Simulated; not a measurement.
# PbK2Ni6, a composed functional: a self-consistent calculation at fixed positions

Program: an electronic-structure code (development build), plane waves with its own PAW datasets. The cell is a known structure type with other elements put in, at an estimated volume. It was generated, and needn't be a real material.

## Input

Lengths are in Å, energies in eV and positions fractional. Keys for the starting density, mixing and convergence are left out.

```yaml
crystal:
  lattice:
    - [0.0, 4.313413, 4.313413]
    - [4.313413, 0.0, 4.313413]
    - [4.313413, 4.313413, 0.0]
  atoms:
    - { symbol: Pb, position: [0.0, 0.0, 0.0] }
    - { symbol: K, position: [0.25, 0.25, 0.25] }
    - { symbol: K, position: [0.75, 0.75, 0.75] }
    - { symbol: Ni, position: [0.755, 0.245, 0.245] }
    - { symbol: Ni, position: [0.245, 0.755, 0.245] }
    - { symbol: Ni, position: [0.245, 0.755, 0.755] }
    - { symbol: Ni, position: [0.755, 0.245, 0.755] }
    - { symbol: Ni, position: [0.245, 0.245, 0.755] }
    - { symbol: Ni, position: [0.755, 0.755, 0.245] }
kpoints:
  mp_grid: { grid: [2, 2, 2], shift: [0, 0, 0] }
magnetization:
  spin_polarized: false
scf:
  occupations: { method: fermi_dirac }
hamiltonian:
  pseudopotentials: { kind: paw }
  xc: { preset: r2scan0, exx: 0.165 }
basis:
  ecutwfc: 500
```

## Result

The hybrid ran on the mesh above. Its free energy and density were then corrected to a 4×4×4 mesh, by adding the change that an r2SCAN run showed between the two meshes.

- Free energy: -50048.1290 eV per cell, -5560.9032 eV per atom (its zero depends on the PAW datasets)
- Valence electrons: 140
- k-points at the start of the run: 3
- Spin: not polarised

Electrons near each atom are the smooth valence density's integral over a sphere (radii in Å: Pb 1.40, K 1.40, Ni 1.38). The spheres may overlap, only waves up to 11 Å⁻¹ are summed, and the values aren't ionic charges.

| Atom | Electrons |
|---|---|
| Pb 1 | 14.00 |
| K 2 | 7.97 |
| K 3 | 7.97 |
| Ni 4 | 17.77 |
| Ni 5 | 17.77 |
| Ni 6 | 17.77 |
| Ni 7 | 17.77 |
| Ni 8 | 17.77 |
| Ni 9 | 17.77 |

Long-wave Fourier components of the smooth valence density, as its integral over the cell times exp(-iG·r), in electrons:

| h k l | d, Å | Re | Im |
|---|---|---|---|
| 0 0 1 | 4.981 | 14.0 | 0.00 |
| 0 1 0 | 4.981 | 14.0 | 0.00 |
| 1 0 0 | 4.981 | 14.0 | 0.00 |
| 1 1 1 | 4.981 | 14.0 | 0.00 |
| 0 1 1 | 4.313 | 28.4 | 0.00 |
| 1 0 1 | 4.313 | 28.4 | 0.00 |
| 1 1 0 | 4.313 | 28.4 | 0.00 |
| 0 1 -1 | 3.050 | -9.59 | 0.00 |
| 1 0 -1 | 3.050 | -9.59 | 0.00 |
| 1 1 2 | 3.050 | -9.59 | 0.00 |
| 1 -1 0 | 3.050 | -9.59 | 0.00 |
| 1 2 1 | 3.050 | -9.59 | 0.00 |
| 2 1 1 | 3.050 | -9.59 | 0.00 |
| 0 1 2 | 2.601 | 5.42 | 0.00 |

This state isn't known to be the ground state.
